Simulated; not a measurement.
# La3NInGeS4SrLi2, PBE: a self-consistent calculation at fixed positions

Program: an electronic-structure code (development build), plane waves with its own PAW datasets. The cell is a stack of two films. It was generated, and needn't be a real material.

## Input

Lengths are in Å, energies in eV and positions fractional. Keys for the starting density, mixing and convergence are left out.

```yaml
crystal:
  lattice:
    - [5.442315, -0.092334, 0.18772]
    - [-0.406275, -6.578084, 0.169116]
    - [0.305192, -0.257081, 9.274746]
  atoms:
    - { symbol: La, position: [0.009451, 0.253725, 0.289703] }
    - { symbol: La, position: [0.982245, 0.740491, 0.315581] }
    - { symbol: La, position: [0.529164, 0.00744, 0.110147] }
    - { symbol: "N", position: [0.952277, 0.991103, 0.110788] }
    - { symbol: In, position: [0.483461, 0.507013, 0.103936] }
    - { symbol: Ge, position: [0.676683, 0.954545, 0.840642] }
    - { symbol: S, position: [0.736251, 0.596072, 0.843428] }
    - { symbol: S, position: [0.843279, 0.121266, 0.651903] }
    - { symbol: S, position: [0.337363, 0.995953, 0.843098] }
    - { symbol: S, position: [0.348546, 0.620255, 0.527459] }
    - { symbol: Sr, position: [0.189193, 0.451331, 0.857557] }
    - { symbol: Li, position: [0.671262, 0.462476, 0.595353] }
    - { symbol: Li, position: [0.164879, 0.93914, 0.601471] }
kpoints:
  mp_grid: { grid: [4, 3, 2], shift: [0.5, 0.0, 0.5] }
magnetization:
  spin_polarized: false
scf:
  occupations: { method: fermi_dirac }
  lower_state_search: "off"
hamiltonian:
  pseudopotentials: { kind: paw }
  xc: pbe
basis:
  ecutwfc: 420
```

## Result

- Free energy: -36595.3629 eV per cell, -2815.0279 eV per atom (its zero depends on the PAW datasets)
- Energy extrapolated to zero smearing: -36595.2540 eV per cell
- Valence electrons: 105
- k-points at the start of the run: 12
- Spin: not polarised

Electrons near each atom are the smooth valence density's integral over a sphere (radii in Å: La 1.40, N 1.02, In 1.40, Ge 1.40, S 1.32, Sr 1.40, Li 1.40). The spheres may overlap, only waves up to 11 Å⁻¹ are summed, and the values aren't ionic charges.

| Atom | Electrons |
|---|---|
| La 1 | 8.29 |
| La 2 | 8.28 |
| La 3 | 8.45 |
| N 4 | 4.66 |
| In 5 | 11.54 |
| Ge 6 | 13.90 |
| S 7 | 5.38 |
| S 8 | 5.45 |
| S 9 | 5.82 |
| S 10 | 5.26 |
| Sr 11 | 8.07 |
| Li 12 | 2.86 |
| Li 13 | 2.90 |

Long-wave Fourier components of the smooth valence density, as its integral over the cell times exp(-iG·r), in electrons:

| h k l | d, Å | Re | Im |
|---|---|---|---|
| 0 0 1 | 9.248 | 20.4 | 1.17 |
| 0 1 0 | 6.577 | 6.43 | 4.91 |
| 0 1 1 | 5.503 | 3.38 | 6.06 |
| 1 0 0 | 5.428 | -4.20 | 6.78 |
| 0 1 -1 | 5.227 | 6.84 | -7.02 |
| 1 0 1 | 4.831 | -21.7 | -3.95 |
| 0 0 2 | 4.624 | -11.5 | 2.48 |
| 1 0 -1 | 4.544 | -10.2 | 12.4 |
| 1 -1 0 | 4.287 | 5.54 | 18.2 |
| 1 1 0 | 4.092 | 1.52 | 8.35 |
| 1 -1 1 | 3.920 | -2.96 | 0.12 |
| 0 1 2 | 3.883 | -12.6 | 4.75 |
| 1 1 1 | 3.868 | -12.8 | -3.46 |
| 1 -1 -1 | 3.860 | 12.5 | 13.7 |

This state isn't known to be the ground state.
